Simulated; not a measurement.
# Pr2Pd2K2O6, PBE: a self-consistent calculation at fixed positions

Program: an electronic-structure code (development build), plane waves with its own PAW datasets. The cell matches entry 4307587 of the Crystallography Open Database, at 1.014 times its volume per atom.

## Input

Lengths are in Å, energies in eV and positions fractional. Keys for the starting density, mixing and convergence are left out.

```yaml
crystal:
  lattice:
    - [0.0, 3.975573, 0.0]
    - [6.661114, -1.987787, 0.0]
    - [1.940201, 0.0, -7.161888]
  atoms:
    - { symbol: Pr, position: [0.65052, 0.30104, 0.91897] }
    - { symbol: Pr, position: [0.34948, 0.69896, 0.08103] }
    - { symbol: Pd, position: [0.00665, 0.0133, 0.22254] }
    - { symbol: Pd, position: [0.99335, 0.9867, 0.77746] }
    - { symbol: K, position: [0.35751, 0.71502, 0.56441] }
    - { symbol: K, position: [0.64249, 0.28498, 0.43559] }
    - { symbol: O, position: [0.8322, 0.6644, 0.867] }
    - { symbol: O, position: [0.1678, 0.3356, 0.133] }
    - { symbol: O, position: [0.4938, 0.9876, 0.8011] }
    - { symbol: O, position: [0.5062, 0.0124, 0.1989] }
    - { symbol: O, position: [0.1515, 0.303, 0.7199] }
    - { symbol: O, position: [0.8485, 0.697, 0.2801] }
kpoints:
  mp_grid: { grid: [5, 3, 3], shift: [0.5, 0.5, 0.0] }
magnetization:
  spin_polarized: false
scf:
  occupations: { method: fermi_dirac }
  lower_state_search: "off"
hamiltonian:
  pseudopotentials: { kind: paw }
  xc: pbe
basis:
  ecutwfc: 420
```

## Result

- Free energy: -34302.5674 eV per cell, -2858.5473 eV per atom (its zero depends on the PAW datasets)
- Energy extrapolated to zero smearing: -34302.1138 eV per cell
- Valence electrons: 116
- k-points at the start of the run: 23
- Spin: not polarised

Electrons near each atom are the smooth valence density's integral over a sphere (radii in Å: Pr 1.40, Pd 1.40, K 1.40, O 0.95). The spheres may overlap, only waves up to 11 Å⁻¹ are summed, and the values aren't ionic charges.

| Atom | Electrons |
|---|---|
| Pr 1 | 10.41 |
| Pr 2 | 10.41 |
| Pd 3 | 17.67 |
| Pd 4 | 17.67 |
| K 5 | 7.88 |
| K 6 | 7.88 |
| O 7 | 5.62 |
| O 8 | 5.62 |
| O 9 | 5.71 |
| O 10 | 5.71 |
| O 11 | 5.61 |
| O 12 | 5.61 |

Long-wave Fourier components of the smooth valence density, as its integral over the cell times exp(-iG·r), in electrons:

| h k l | d, Å | Re | Im |
|---|---|---|---|
| 0 0 1 | 7.162 | 19.4 | 0.00 |
| 0 1 0 | 6.429 | 24.1 | 0.00 |
| 0 1 1 | 5.561 | 6.55 | 0.00 |
| 0 1 -1 | 4.262 | 0.68 | 0.00 |
| 1 0 0 | 3.798 | 11.6 | 0.00 |
| 1 -1 0 | 3.798 | 11.6 | 0.00 |
| 0 0 2 | 3.581 | -27.2 | 0.00 |
| 0 1 2 | 3.547 | -26.3 | 0.00 |
| 1 0 1 | 3.468 | 2.22 | 0.00 |
| 1 -1 -1 | 3.468 | 2.22 | 0.00 |
| 0 2 1 | 3.269 | -1.05 | 0.00 |
| 1 0 -1 | 3.253 | 3.90 | 0.00 |
| 1 -1 1 | 3.253 | 3.90 | 0.00 |
| 0 2 0 | 3.215 | 1.88 | 0.00 |

This state isn't known to be the ground state.
